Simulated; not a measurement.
# Cl10C6, PBEsol: a self-consistent calculation at fixed positions

Program: an electronic-structure code (development build), plane waves with its own PAW datasets. The cell is a known structure type with other elements put in, at an estimated volume. It was generated, and needn't be a real material.

## Input

Lengths are in Å, energies in eV and positions fractional. Keys for the starting density, mixing and convergence are left out.

```yaml
crystal:
  lattice:
    - [0.0, 0.0, 5.041359]
    - [5.628658, -5.628658, 2.52068]
    - [5.628658, 5.628658, -2.52068]
  atoms:
    - { symbol: Cl, position: [0.223, 0.851, 0.297] }
    - { symbol: Cl, position: [0.074, 0.703, 0.851] }
    - { symbol: Cl, position: [0.777, 0.149, 0.703] }
    - { symbol: Cl, position: [0.926, 0.297, 0.149] }
    - { symbol: Cl, position: [0.277, 0.297, 0.851] }
    - { symbol: Cl, position: [0.426, 0.851, 0.703] }
    - { symbol: Cl, position: [0.723, 0.703, 0.149] }
    - { symbol: Cl, position: [0.574, 0.149, 0.297] }
    - { symbol: C, position: [0.25, 0.0, 0.0] }
    - { symbol: C, position: [0.75, 0.0, 0.0] }
    - { symbol: C, position: [0.67, 0.5, 0.84] }
    - { symbol: C, position: [0.17, 0.16, 0.5] }
    - { symbol: C, position: [0.33, 0.5, 0.16] }
    - { symbol: C, position: [0.83, 0.84, 0.5] }
    - { symbol: Cl, position: [0.75, 0.5, 0.5] }
    - { symbol: Cl, position: [0.25, 0.5, 0.5] }
kpoints:
  mp_grid: { grid: [4, 3, 3], shift: [0.5, 0.0, 0.0] }
magnetization:
  spin_polarized: false
scf:
  occupations: { method: fermi_dirac }
  lower_state_search: "off"
hamiltonian:
  pseudopotentials: { kind: paw }
  xc: pbesol
total_charge: -1
basis:
  ecutwfc: 420
```

## Result

- Free energy: -12044.2295 eV per cell, -752.7643 eV per atom (its zero depends on the PAW datasets)
- Energy extrapolated to zero smearing: -12044.0221 eV per cell
- Valence electrons: 95
- k-points at the start of the run: 12
- Spin: not polarised

Electrons near each atom are the smooth valence density's integral over a sphere (radii in Å: Cl 1.28, C 1.06). The spheres may overlap, only waves up to 11 Å⁻¹ are summed, and the values aren't ionic charges.

| Atom | Electrons |
|---|---|
| Cl 1 | 5.96 |
| Cl 2 | 5.96 |
| Cl 3 | 5.96 |
| Cl 4 | 5.96 |
| Cl 5 | 5.96 |
| Cl 6 | 5.96 |
| Cl 7 | 5.96 |
| Cl 8 | 5.96 |
| C 9 | 2.78 |
| C 10 | 2.78 |
| C 11 | 2.74 |
| C 12 | 2.74 |
| C 13 | 2.74 |
| C 14 | 2.74 |
| Cl 15 | 6.01 |
| Cl 16 | 6.01 |

Long-wave Fourier components of the smooth valence density, as its integral over the cell times exp(-iG·r), in electrons:

| h k l | d, Å | Re | Im |
|---|---|---|---|
| 0 0 1 | 7.960 | -1.13 | 0.00 |
| 0 1 0 | 7.960 | -1.13 | 0.00 |
| 0 1 -1 | 5.629 | 3.06 | 0.00 |
| 0 1 1 | 5.629 | 3.06 | 0.00 |
| 0 0 2 | 3.980 | -3.48 | 0.00 |
| 0 2 0 | 3.980 | -3.48 | 0.00 |
| 1 1 -2 | 3.562 | 3.79 | 0.00 |
| 1 2 -1 | 3.562 | -3.79 | 0.00 |
| 1 0 1 | 3.562 | 3.79 | 0.00 |
| 1 0 -2 | 3.562 | -3.79 | 0.00 |
| 1 1 1 | 3.562 | -3.79 | 0.00 |
| 1 2 0 | 3.562 | 3.79 | 0.00 |
| 1 -1 0 | 3.562 | -3.79 | 0.00 |
| 1 -1 -1 | 3.562 | 3.79 | 0.00 |

This state isn't known to be the ground state.
